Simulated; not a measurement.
# Lu4Si4Mn4, PBE: a self-consistent calculation at fixed positions

Program: an electronic-structure code (development build), plane waves with its own PAW datasets. The cell is strained, with displaced atoms. It was generated, and needn't be a real material.

## Input

Lengths are in Å, energies in eV and positions fractional. Keys for the starting density, mixing and convergence are left out.

```yaml
crystal:
  lattice:
    - [6.840156, 0.041681, -0.022023]
    - [0.024214, 3.939811, -0.033709]
    - [-0.025313, -0.066695, 8.119091]
  atoms:
    - { symbol: Lu, position: [0.025425, 0.218723, 0.694098] }
    - { symbol: Lu, position: [0.492129, 0.801632, 0.205486] }
    - { symbol: Lu, position: [0.510986, 0.254809, 0.80209] }
    - { symbol: Lu, position: [0.005518, 0.701766, 0.34262] }
    - { symbol: Si, position: [0.294076, 0.242865, 0.39114] }
    - { symbol: Si, position: [0.218437, 0.775567, 0.861442] }
    - { symbol: Si, position: [0.778107, 0.261918, 0.142569] }
    - { symbol: Si, position: [0.742589, 0.800613, 0.623736] }
    - { symbol: Mn, position: [0.14048, 0.24526, 0.056801] }
    - { symbol: Mn, position: [0.357786, 0.710577, 0.579217] }
    - { symbol: Mn, position: [0.602502, 0.245246, 0.44652] }
    - { symbol: Mn, position: [0.888577, 0.724333, 0.948867] }
kpoints:
  mp_grid: { grid: [3, 5, 3], shift: [0.0, 0.0, 0.0] }
magnetization:
  spin_polarized: false
scf:
  occupations: { method: fermi_dirac }
  lower_state_search: "off"
hamiltonian:
  pseudopotentials: { kind: paw }
  xc: pbe
basis:
  ecutwfc: 420
```

## Result

- Free energy: -77070.8575 eV per cell, -6422.5715 eV per atom (its zero depends on the PAW datasets)
- Energy extrapolated to zero smearing: -77070.5788 eV per cell
- Valence electrons: 176
- k-points at the start of the run: 23
- Spin: not polarised

Electrons near each atom are the smooth valence density's integral over a sphere (radii in Å: Lu 1.40, Si 1.40, Mn 1.40). The spheres may overlap, only waves up to 11 Å⁻¹ are summed, and the values aren't ionic charges.

| Atom | Electrons |
|---|---|
| Lu 1 | 23.06 |
| Lu 2 | 22.97 |
| Lu 3 | 22.94 |
| Lu 4 | 22.92 |
| Si 5 | 3.81 |
| Si 6 | 3.65 |
| Si 7 | 3.37 |
| Si 8 | 3.46 |
| Mn 9 | 14.38 |
| Mn 10 | 14.63 |
| Mn 11 | 14.73 |
| Mn 12 | 14.42 |

Long-wave Fourier components of the smooth valence density, as the integral over the cell of the density times exp(-iG·r), in electrons:

| h k l | d, Å | Re | Im |
|---|---|---|---|
| 0 0 1 | 8.118 | -6.82 | 3.92 |
| 1 0 0 | 6.840 | -0.43 | -8.15 |
| 1 0 -1 | 5.247 | 1.74 | -0.68 |
| 1 0 1 | 5.215 | 5.81 | 4.50 |
| 0 0 2 | 4.059 | -21.1 | 3.64 |
| 0 1 0 | 3.939 | 0.41 | -2.21 |
| 0 1 -1 | 3.567 | -42.2 | -3.73 |
| 0 1 1 | 3.521 | 49.3 | -3.07 |
| 1 0 -2 | 3.500 | 28.5 | -2.55 |
| 1 0 2 | 3.481 | -7.84 | 5.89 |
| 1 1 0 | 3.432 | -7.67 | 4.96 |
| 2 0 0 | 3.420 | 67.4 | -6.97 |
| 1 -1 0 | 3.396 | -6.32 | -4.30 |
| 1 1 -1 | 3.181 | -22.7 | -21.2 |

This state isn't known to be the ground state. Spin polarisation was switched off, and a magnetic state may lie much lower.
